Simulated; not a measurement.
# CeP2O6H2, a composed functional: a self-consistent calculation at fixed positions

Program: an electronic-structure code (development build), plane waves with its own PAW datasets. The cell is strained, with displaced atoms. It was generated, and needn't be a real material.

## Input

Lengths are in Å, energies in eV and positions fractional. Keys for the starting density, mixing and convergence are left out.

```yaml
crystal:
  lattice:
    - [3.013541, 5.182865, -0.139792]
    - [-2.918437, 5.127956, -0.159368]
    - [0.019314, -0.170412, 5.552674]
  atoms:
    - { symbol: Ce, position: [0.02144, 0.980596, 0.494981] }
    - { symbol: P, position: [0.665145, 0.667968, 0.196558] }
    - { symbol: P, position: [0.320554, 0.344446, 0.801838] }
    - { symbol: O, position: [0.820599, 0.810627, 0.275752] }
    - { symbol: O, position: [0.364492, 0.82664, 0.27999] }
    - { symbol: O, position: [0.805755, 0.378069, 0.273724] }
    - { symbol: O, position: [0.617295, 0.186646, 0.715409] }
    - { symbol: O, position: [0.188806, 0.181275, 0.736127] }
    - { symbol: O, position: [0.186397, 0.618642, 0.719794] }
    - { symbol: H, position: [0.660785, 0.68175, 0.949136] }
    - { symbol: H, position: [0.336588, 0.339615, 0.052429] }
kpoints:
  mp_grid: { grid: [4, 4, 3], shift: [0.0, 0.0, 0.0] }
magnetization:
  spin_polarized: false
scf:
  occupations: { method: fermi_dirac }
  lower_state_search: "off"
hamiltonian:
  pseudopotentials: { kind: paw }
  xc: { exchange: { pbe: 0.12, rpbe: 0.88 }, correlation: pbe }
basis:
  ecutwfc: 420
```

## Result

- Free energy: -11555.0530 eV per cell, -1050.4594 eV per atom (its zero depends on the PAW datasets)
- Energy extrapolated to zero smearing: -11555.0474 eV per cell
- Valence electrons: 60
- k-points at the start of the run: 26
- Spin: not polarised

Electrons near each atom are the smooth valence density's integral over a sphere (radii in Å: Ce 1.40, P 1.39, O 0.95, H 0.66). The spheres may overlap, only waves up to 11 Å⁻¹ are summed, and the values aren't ionic charges.

| Atom | Electrons |
|---|---|
| Ce 1 | 9.31 |
| P 2 | 7.89 |
| P 3 | 8.49 |
| O 4 | 5.85 |
| O 5 | 5.80 |
| O 6 | 5.83 |
| O 7 | 5.76 |
| O 8 | 5.88 |
| O 9 | 5.94 |
| H 10 | 0.79 |
| H 11 | 0.79 |

Long-wave Fourier components of the smooth valence density, as its integral over the cell times exp(-iG·r), in electrons:

| h k l | d, Å | Re | Im |
|---|---|---|---|
| 0 0 1 | 5.545 | -10.1 | -0.24 |
| 1 0 0 | 5.182 | 4.86 | -1.66 |
| 1 1 0 | 5.148 | 4.43 | 0.21 |
| 0 1 0 | 5.098 | 4.86 | 0.88 |
| 1 1 -1 | 3.890 | 6.48 | 0.27 |
| 1 0 -1 | 3.831 | -22.3 | 1.13 |
| 0 1 -1 | 3.822 | -22.6 | -0.53 |
| 1 0 1 | 3.743 | 7.49 | 0.14 |
| 0 1 1 | 3.687 | 6.87 | -1.42 |
| 1 1 1 | 3.665 | -22.2 | -1.31 |
| 2 1 0 | 2.995 | 1.03 | -0.38 |
| 1 -1 0 | 2.966 | 0.94 | -2.27 |
| 1 2 0 | 2.946 | 0.89 | -0.57 |
| 0 0 2 | 2.773 | -20.9 | 0.28 |

This state isn't known to be the ground state.
